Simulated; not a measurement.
# Ca4OSb2, PBE: a self-consistent calculation at fixed positions

Program: an electronic-structure code (development build), plane waves with its own PAW datasets. The cell is strained, with displaced atoms. It was generated, and needn't be a real material.

## Input

Lengths are in Å, energies in eV and positions fractional. Keys for the starting density, mixing and convergence are left out.

```yaml
crystal:
  lattice:
    - [0.009627, 4.845207, -0.008934]
    - [4.855634, 0.009627, 0.040089]
    - [2.362592, 2.443025, -8.332625]
  atoms:
    - { symbol: Ca, position: [0.480332, 0.087041, 0.958438] }
    - { symbol: Ca, position: [0.018287, 0.527488, 0.984922] }
    - { symbol: Ca, position: [0.31903, 0.374523, 0.314953] }
    - { symbol: Ca, position: [0.655448, 0.678045, 0.674619] }
    - { symbol: O, position: [0.536157, 0.505089, 0.984271] }
    - { symbol: Sb, position: [0.124437, 0.161147, 0.718443] }
    - { symbol: Sb, position: [0.921115, 0.912649, 0.238117] }
kpoints:
  mp_grid: { grid: [4, 4, 2], shift: [0.5, 0.5, 0.5] }
magnetization:
  spin_polarized: false
scf:
  occupations: { method: fermi_dirac }
  lower_state_search: "off"
hamiltonian:
  pseudopotentials: { kind: paw }
  xc: pbe
basis:
  ecutwfc: 420
```

## Result

- Free energy: -20811.9349 eV per cell, -2973.1336 eV per atom (its zero depends on the PAW datasets)
- Energy extrapolated to zero smearing: -20811.9348 eV per cell
- Valence electrons: 76
- k-points at the start of the run: 16
- Spin: not polarised

Electrons near each atom are the smooth valence density's integral over a sphere (radii in Å: Ca 1.40, O 0.95, Sb 1.40). The spheres may overlap, only waves up to 11 Å⁻¹ are summed, and the values aren't ionic charges.

| Atom | Electrons |
|---|---|
| Ca 1 | 8.66 |
| Ca 2 | 8.53 |
| Ca 3 | 8.31 |
| Ca 4 | 8.33 |
| O 5 | 5.62 |
| Sb 6 | 13.21 |
| Sb 7 | 13.19 |

Long-wave Fourier components of the smooth valence density, as its integral over the cell times exp(-iG·r), in electrons:

| h k l | d, Å | Re | Im |
|---|---|---|---|
| 0 0 1 | 8.347 | 14.2 | 3.23 |
| 0 1 0 | 4.683 | 1.63 | -4.94 |
| 1 0 1 | 4.658 | -0.41 | -3.33 |
| 1 0 0 | 4.649 | 6.37 | -3.88 |
| 0 1 1 | 4.641 | 2.70 | -2.47 |
| 0 0 2 | 4.174 | -12.1 | -0.69 |
| 0 1 -1 | 3.689 | -8.93 | 0.77 |
| 1 0 2 | 3.661 | -9.21 | -3.77 |
| 1 0 -1 | 3.647 | -4.92 | 5.49 |
| 0 1 2 | 3.629 | -8.60 | -3.07 |
| 1 1 1 | 3.437 | 23.7 | -3.81 |
| 1 -1 0 | 3.423 | 25.1 | -0.51 |
| 1 1 0 | 3.188 | -8.78 | 2.25 |
| 1 -1 1 | 3.183 | -12.0 | -7.99 |

This state isn't known to be the ground state.
